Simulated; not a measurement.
# Ag2Hg2AsS6, a composed functional: a self-consistent calculation at fixed positions

Program: an electronic-structure code (development build), plane waves with its own PAW datasets. The cell is a crystal's, with a point defect. It was generated, and needn't be a real material.

## Input

Lengths are in Å, energies in eV and positions fractional. Keys for the starting density, mixing and convergence are left out.

```yaml
crystal:
  lattice:
    - [-7.760587, 0.015351, 0.029363]
    - [-1.417565, -5.665362, 3.042955]
    - [-1.439971, 5.648447, 3.000686]
  atoms:
    - { symbol: Ag, position: [0.761553, 0.994924, 0.015504] }
    - { symbol: Ag, position: [0.201206, 0.0352, 0.990447] }
    - { symbol: Hg, position: [0.214998, 0.666518, 0.350903] }
    - { symbol: Hg, position: [0.692122, 0.290888, 0.696561] }
    - { symbol: As, position: [0.187032, 0.369206, 0.652488] }
    - { symbol: S, position: [0.561125, 0.423569, 0.413959] }
    - { symbol: S, position: [0.084961, 0.45506, 0.483701] }
    - { symbol: S, position: [0.021605, 0.229122, 0.730526] }
    - { symbol: S, position: [0.498817, 0.770464, 0.2035] }
    - { symbol: S, position: [0.55682, 0.020276, 0.786636] }
    - { symbol: S, position: [0.072691, 0.75654, 0.016479] }
kpoints:
  mp_grid: { grid: [3, 4, 4], shift: [0.5, 0.5, 0.5] }
magnetization:
  spin_polarized: false
scf:
  occupations: { method: fermi_dirac }
  lower_state_search: "off"
hamiltonian:
  pseudopotentials: { kind: paw }
  xc: { exchange: r2scan, correlation: pbesol }
basis:
  ecutwfc: 500
```

## Result

- Free energy: -53223.1531 eV per cell, -4838.4685 eV per atom (its zero depends on the PAW datasets)
- Energy extrapolated to zero smearing: -53223.0375 eV per cell
- Valence electrons: 129
- k-points at the start of the run: 24
- Spin: not polarised

Electrons near each atom are the smooth valence density's integral over a sphere (radii in Å: Ag 1.40, Hg 1.40, As 1.40, S 1.32). The spheres may overlap, only waves up to 11 Å⁻¹ are summed, and the values aren't ionic charges.

| Atom | Electrons |
|---|---|
| Ag 1 | 17.96 |
| Ag 2 | 17.98 |
| Hg 3 | 18.61 |
| Hg 4 | 18.48 |
| As 5 | 15.64 |
| S 6 | 5.06 |
| S 7 | 6.54 |
| S 8 | 5.91 |
| S 9 | 5.04 |
| S 10 | 5.19 |
| S 11 | 5.45 |

Long-wave Fourier components of the smooth valence density, as its integral over the cell times exp(-iG·r), in electrons:

| h k l | d, Å | Re | Im |
|---|---|---|---|
| 1 0 0 | 7.003 | 8.51 | -14.4 |
| 0 1 -1 | 5.657 | 9.21 | 6.64 |
| 0 1 0 | 5.340 | 8.40 | -13.5 |
| 1 1 0 | 5.327 | 16.9 | 16.2 |
| 1 0 1 | 5.320 | -12.4 | 13.0 |
| 0 0 1 | 5.307 | 7.68 | 13.5 |
| 1 -1 1 | 4.415 | 20.3 | -6.10 |
| 1 1 -1 | 4.386 | -7.01 | 1.48 |
| 1 -1 0 | 3.635 | -16.4 | 12.0 |
| 2 0 1 | 3.629 | 2.28 | 2.62 |
| 2 1 0 | 3.623 | -23.0 | 14.4 |
| 1 0 -1 | 3.616 | 16.9 | 8.89 |
| 2 0 0 | 3.502 | -41.1 | -39.6 |
| 1 1 1 | 3.342 | 2.77 | -13.7 |

This state isn't known to be the ground state.
